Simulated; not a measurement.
# O6Al4, r2SCAN: a self-consistent calculation at fixed positions

Program: an electronic-structure code (development build), plane waves with its own PAW datasets. The cell matches entry 1200005 of the Crystallography Open Database, at 0.988 times its volume per atom.

## Input

Lengths are in Å, energies in eV and positions fractional. Keys for the starting density, mixing and convergence are left out.

```yaml
crystal:
  lattice:
    - [5.87390857, 1.44917965, 0.0]
    - [5.87390857, -1.44917965, 0.0]
    - [1.33448031, 0.0, -5.43714275]
  atoms:
    - { symbol: O, position: [0.16268, 0.16268, 0.87724] }
    - { symbol: O, position: [0.83732, 0.83732, 0.12276] }
    - { symbol: O, position: [0.48945, 0.48945, 0.73873] }
    - { symbol: O, position: [0.51055, 0.51055, 0.26127] }
    - { symbol: O, position: [0.82995, 0.82995, 0.56137] }
    - { symbol: O, position: [0.17005, 0.17005, 0.43863] }
    - { symbol: Al, position: [0.10134, 0.10134, 0.2056] }
    - { symbol: Al, position: [0.89866, 0.89866, 0.7944] }
    - { symbol: Al, position: [0.35235, 0.35235, 0.31261] }
    - { symbol: Al, position: [0.64765, 0.64765, 0.68739] }
kpoints:
  mp_grid: { grid: [6, 6, 4], shift: [0.5, 0.5, 0.5] }
magnetization:
  spin_polarized: false
scf:
  occupations: { method: fermi_dirac, width: 0.0218 }
  lower_state_search: "off"
hamiltonian:
  pseudopotentials: { kind: paw }
  xc: r2scan
basis:
  ecutwfc: 500
```

## Result

- Free energy: -5589.8673 eV per cell, -558.9867 eV per atom (its zero depends on the PAW datasets)
- Energy extrapolated to zero smearing: -5589.8673 eV per cell
- Valence electrons: 48
- k-points at the start of the run: 42
- Spin: not polarised

Electrons near each atom are the smooth valence density's integral over a sphere (radii in Å: O 0.95, Al 1.40). The spheres may overlap, only waves up to 11 Å⁻¹ are summed, and the values aren't ionic charges.

| Atom | Electrons |
|---|---|
| O 1 | 5.93 |
| O 2 | 5.93 |
| O 3 | 5.97 |
| O 4 | 5.97 |
| O 5 | 5.95 |
| O 6 | 5.95 |
| Al 7 | 4.44 |
| Al 8 | 4.44 |
| Al 9 | 3.86 |
| Al 10 | 3.86 |

Long-wave Fourier components of the smooth valence density, as its integral over the cell times exp(-iG·r), in electrons:

| h k l | d, Å | Re | Im |
|---|---|---|---|
| 1 1 0 | 5.705 | 0.10 | 0.00 |
| 0 0 1 | 5.437 | -3.52 | 0.00 |
| 1 1 1 | 4.509 | 3.38 | 0.00 |
| 1 1 -1 | 3.537 | -0.38 | 0.00 |
| 2 2 0 | 2.852 | -1.49 | 0.00 |
| 2 2 1 | 2.817 | -5.77 | 0.00 |
| 0 1 0 | 2.809 | 0.16 | 0.00 |
| 1 0 0 | 2.809 | 0.16 | 0.00 |
| 1 1 2 | 2.719 | 0.54 | 0.00 |
| 0 0 2 | 2.719 | -2.90 | 0.00 |
| 0 1 1 | 2.558 | 2.38 | 0.00 |
| 1 0 1 | 2.558 | 2.38 | 0.00 |
| 0 1 -1 | 2.438 | -2.18 | 0.00 |
| 1 0 -1 | 2.438 | -2.18 | 0.00 |

This state isn't known to be the ground state.
